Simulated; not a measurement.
# Sb3SnEr2, PBE: a self-consistent calculation at fixed positions

Program: an electronic-structure code (development build), plane waves with its own PAW datasets. The cell is a known structure type with other elements put in, then strained and with its atoms displaced. It was generated, and needn't be a real material.

## Input

Lengths are in Å, energies in eV and positions fractional. Keys for the starting density, mixing and convergence are left out.

```yaml
crystal:
  lattice:
    - [4.220481, 0.090444, -0.017493]
    - [0.090444, 4.140429, 0.089027]
    - [-0.038337, 0.195114, 9.340736]
  atoms:
    - { symbol: Sb, position: [0.500347, 0.484208, 0.996775] }
    - { symbol: Sn, position: [0.99649, 0.005261, 0.004013] }
    - { symbol: Er, position: [0.99249, 0.507136, 0.731357] }
    - { symbol: Er, position: [0.49873, 0.005065, 0.258572] }
    - { symbol: Sb, position: [0.995535, 0.494396, 0.384183] }
    - { symbol: Sb, position: [0.492088, 0.004459, 0.617716] }
kpoints:
  mp_grid: { grid: [4, 4, 2], shift: [0.5, 0.0, 0.5] }
magnetization:
  spin_polarized: false
scf:
  occupations: { method: fermi_dirac }
  lower_state_search: "off"
hamiltonian:
  pseudopotentials: { kind: paw }
  xc: pbe
basis:
  ecutwfc: 420
```

## Result

- Free energy: -49652.8476 eV per cell, -8275.4746 eV per atom (its zero depends on the PAW datasets)
- Energy extrapolated to zero smearing: -49652.2957 eV per cell
- Valence electrons: 103
- k-points at the start of the run: 16
- Spin: not polarised

Electrons near each atom are the smooth valence density's integral over a sphere (radii in Å: Sb 1.40, Sn 1.40, Er 1.40). The spheres may overlap, only waves up to 11 Å⁻¹ are summed, and the values aren't ionic charges.

| Atom | Electrons |
|---|---|
| Sb 1 | 13.21 |
| Sn 2 | 12.33 |
| Er 3 | 20.01 |
| Er 4 | 20.01 |
| Sb 5 | 13.07 |
| Sb 6 | 13.08 |

Long-wave Fourier components of the smooth valence density, as its integral over the cell times exp(-iG·r), in electrons:

| h k l | d, Å | Re | Im |
|---|---|---|---|
| 0 0 1 | 9.334 | 2.65 | -0.03 |
| 0 0 2 | 4.667 | -10.5 | -2.37 |
| 1 0 0 | 4.217 | -0.86 | 0.69 |
| 0 1 0 | 4.135 | -0.78 | -1.92 |
| 1 0 -1 | 3.857 | -1.62 | -18.1 |
| 0 1 1 | 3.842 | -0.94 | -20.3 |
| 1 0 1 | 3.829 | -2.32 | 18.7 |
| 0 1 -1 | 3.722 | 1.66 | 18.2 |
| 0 1 2 | 3.163 | -0.99 | -15.6 |
| 1 0 -2 | 3.144 | 0.31 | -12.8 |
| 1 0 2 | 3.114 | -0.75 | 12.0 |
| 0 0 3 | 3.111 | 35.6 | 0.45 |
| 0 1 -2 | 3.031 | -1.54 | 12.3 |
| 1 1 0 | 3.019 | -29.8 | 0.34 |

This state isn't known to be the ground state.
